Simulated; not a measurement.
# Ni2Cr4S8, PBE: a self-consistent calculation at fixed positions

Program: an electronic-structure code (development build), plane waves with its own PAW datasets. The cell is a known structure type with other elements put in, then strained and with its atoms displaced. It was generated, and needn't be a real material.

## Input

Lengths are in Å, energies in eV and positions fractional. Keys for the starting density, mixing and convergence are left out.

```yaml
crystal:
  lattice:
    - [0.074649, 4.945662, 4.982995]
    - [4.93962, 0.082811, 4.974833]
    - [4.98268, 4.98056, 0.03975]
  atoms:
    - { symbol: Ni, position: [0.01222, 0.992186, 0.997191] }
    - { symbol: Ni, position: [0.255725, 0.242597, 0.239431] }
    - { symbol: Cr, position: [0.62507, 0.620994, 0.626716] }
    - { symbol: Cr, position: [0.132831, 0.62227, 0.612685] }
    - { symbol: Cr, position: [0.63472, 0.619504, 0.111631] }
    - { symbol: Cr, position: [0.628024, 0.112934, 0.627205] }
    - { symbol: S, position: [0.374128, 0.371614, 0.376239] }
    - { symbol: S, position: [0.379686, 0.873728, 0.882907] }
    - { symbol: S, position: [0.370383, 0.382724, 0.871664] }
    - { symbol: S, position: [0.879972, 0.361577, 0.881043] }
    - { symbol: S, position: [0.883764, 0.369338, 0.367518] }
    - { symbol: S, position: [0.871921, 0.879796, 0.870027] }
    - { symbol: S, position: [0.361292, 0.878344, 0.384142] }
    - { symbol: S, position: [0.870833, 0.876334, 0.373852] }
kpoints:
  mp_grid: { grid: [3, 3, 3], shift: [0.0, 0.5, 0.5] }
magnetization:
  spin_polarized: false
scf:
  occupations: { method: fermi_dirac }
  lower_state_search: "off"
hamiltonian:
  pseudopotentials: { kind: paw }
  xc: pbe
basis:
  ecutwfc: 420
```

## Result

- Free energy: -32411.7960 eV per cell, -2315.1283 eV per atom (its zero depends on the PAW datasets)
- Energy extrapolated to zero smearing: -32411.4978 eV per cell
- Valence electrons: 140
- k-points at the start of the run: 14
- Spin: not polarised

Electrons near each atom are the smooth valence density's integral over a sphere (radii in Å: Ni 1.38, Cr 1.40, S 1.32). The spheres may overlap, only waves up to 11 Å⁻¹ are summed, and the values aren't ionic charges.

| Atom | Electrons |
|---|---|
| Ni 1 | 18.30 |
| Ni 2 | 18.34 |
| Cr 3 | 13.18 |
| Cr 4 | 13.27 |
| Cr 5 | 13.24 |
| Cr 6 | 13.28 |
| S 7 | 5.37 |
| S 8 | 5.51 |
| S 9 | 5.45 |
| S 10 | 5.45 |
| S 11 | 5.41 |
| S 12 | 5.38 |
| S 13 | 5.47 |
| S 14 | 5.42 |

Long-wave Fourier components of the smooth valence density, as the integral over the cell of the density times exp(-iG·r), in electrons:

| h k l | d, Å | Re | Im |
|---|---|---|---|
| 1 1 1 | 5.774 | -1.22 | -2.42 |
| 0 0 1 | 5.713 | 0.58 | 1.37 |
| 1 0 0 | 5.658 | -0.75 | -0.58 |
| 0 1 0 | 5.646 | 0.38 | 1.19 |
| 1 1 0 | 4.959 | -0.04 | -0.62 |
| 0 1 1 | 4.923 | -1.29 | -0.79 |
| 1 0 1 | 4.920 | -1.20 | -1.43 |
| 1 1 2 | 3.522 | 28.8 | 1.48 |
| 2 1 1 | 3.510 | 28.8 | 0.18 |
| 1 2 1 | 3.505 | 28.8 | 1.83 |
| 1 0 -1 | 3.483 | 28.8 | 0.67 |
| 0 1 -1 | 3.476 | 28.8 | -0.69 |
| 1 -1 0 | 3.439 | 28.5 | -1.68 |
| 2 2 1 | 3.006 | 28.4 | -26.1 |

This state isn't known to be the ground state. Spin polarisation was switched off, and a magnetic state may lie much lower.
